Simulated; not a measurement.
# Fe2S4Y2, LDA: a self-consistent calculation at fixed positions

Program: an electronic-structure code (development build), plane waves with its own PAW datasets. The cell is a known structure type with other elements put in, at an estimated volume. It was generated, and needn't be a real material.

## Input

Lengths are in Å, energies in eV and positions fractional. Keys for the starting density, mixing and convergence are left out.

```yaml
crystal:
  lattice:
    - [0.0, 5.91991152, 0.0]
    - [-1.70893211, 0.98665527, 7.15715554]
    - [1.70893211, 0.98665527, 7.15715554]
  atoms:
    - { symbol: Fe, position: [0.0, 0.0, 0.0], spin: 4, spin_axis: [0.23018, 0.1329, 0.96403] }
    - { symbol: Fe, position: [0.5, 0.5, 0.5], spin: -4, spin_axis: [0.23018, 0.1329, 0.96403] }
    - { symbol: S, position: [0.195, 0.415, 0.415] }
    - { symbol: S, position: [0.695, 0.915, 0.915] }
    - { symbol: "Y", position: [0.085, 0.745, 0.745] }
    - { symbol: "Y", position: [0.585, 0.245, 0.245] }
    - { symbol: S, position: [0.3, 0.1, 0.1] }
    - { symbol: S, position: [0.8, 0.6, 0.6] }
kpoints:
  mp_grid: { grid: [3, 5, 5], shift: [0.0, 0.5, 0.5] }
magnetization:
  noncollinear: true
  spin_orbit: false
scf:
  occupations: { method: fermi_dirac }
hamiltonian:
  pseudopotentials: { kind: paw }
  xc: lda
basis:
  ecutwfc: 420
```

## Result

- Free energy: -19815.6940 eV per cell, -2476.9617 eV per atom (its zero depends on the PAW datasets)
- Energy extrapolated to zero smearing: -19815.5359 eV per cell
- Valence electrons: 78
- k-points at the start of the run: 24
- Spin: spinor wavefunctions
- Total spin moment of the cell: about (0.0, 0.0, 0.0) μB

Electrons near each atom are the smooth valence density's integral over a sphere (radii in Å: Fe 1.40, S 1.32, Y 1.40). The spheres may overlap, only waves up to 11 Å⁻¹ are summed, and the values aren't ionic charges. The spin moments are the program's own, under a smooth weight round each atom that overlaps its neighbours', so an atom can show some of a neighbour's spin and they needn't add up to the total.

| Atom | Electrons | Spin moment (x, y, z), μB |
|---|---|---|
| Fe 1 | 15.80 | 0.53, 0.30, 2.21 |
| Fe 2 | 15.80 | -0.53, -0.30, -2.21 |
| S 3 | 5.42 | 0.01, 0.01, 0.04 |
| S 4 | 5.42 | -0.01, -0.01, -0.04 |
| Y 5 | 8.92 | -0.01, 0.00, -0.03 |
| Y 6 | 8.92 | 0.01, 0.00, 0.03 |
| S 7 | 5.44 | -0.01, -0.01, -0.04 |
| S 8 | 5.44 | 0.01, 0.01, 0.04 |

Long-wave Fourier components of the smooth valence density, as its integral over the cell times exp(-iG·r), in electrons:

| h k l | d, Å | Re | Im |
|---|---|---|---|
| 0 1 1 | 7.157 | 19.4 | -1.97 |
| 0 2 2 | 3.579 | 28.3 | 3.42 |
| 1 0 1 | 2.932 | 19.5 | 9.10 |
| 1 1 0 | 2.932 | 19.5 | 9.10 |
| 2 0 0 | 2.932 | 19.4 | -9.08 |
| 1 0 -1 | 2.853 | 19.3 | -8.16 |
| 1 -1 0 | 2.853 | 19.3 | -8.16 |
| 2 1 1 | 2.853 | 19.2 | 8.16 |
| 1 1 2 | 2.592 | 10.4 | -6.93 |
| 1 2 1 | 2.592 | 10.4 | -6.93 |
| 2 -1 -1 | 2.592 | 10.4 | 6.91 |
| 2 2 2 | 2.437 | 31.0 | -7.46 |
| 1 -1 -2 | 2.437 | 31.0 | 7.47 |
| 1 -2 -1 | 2.437 | 31.0 | 7.47 |

This state isn't known to be the ground state.
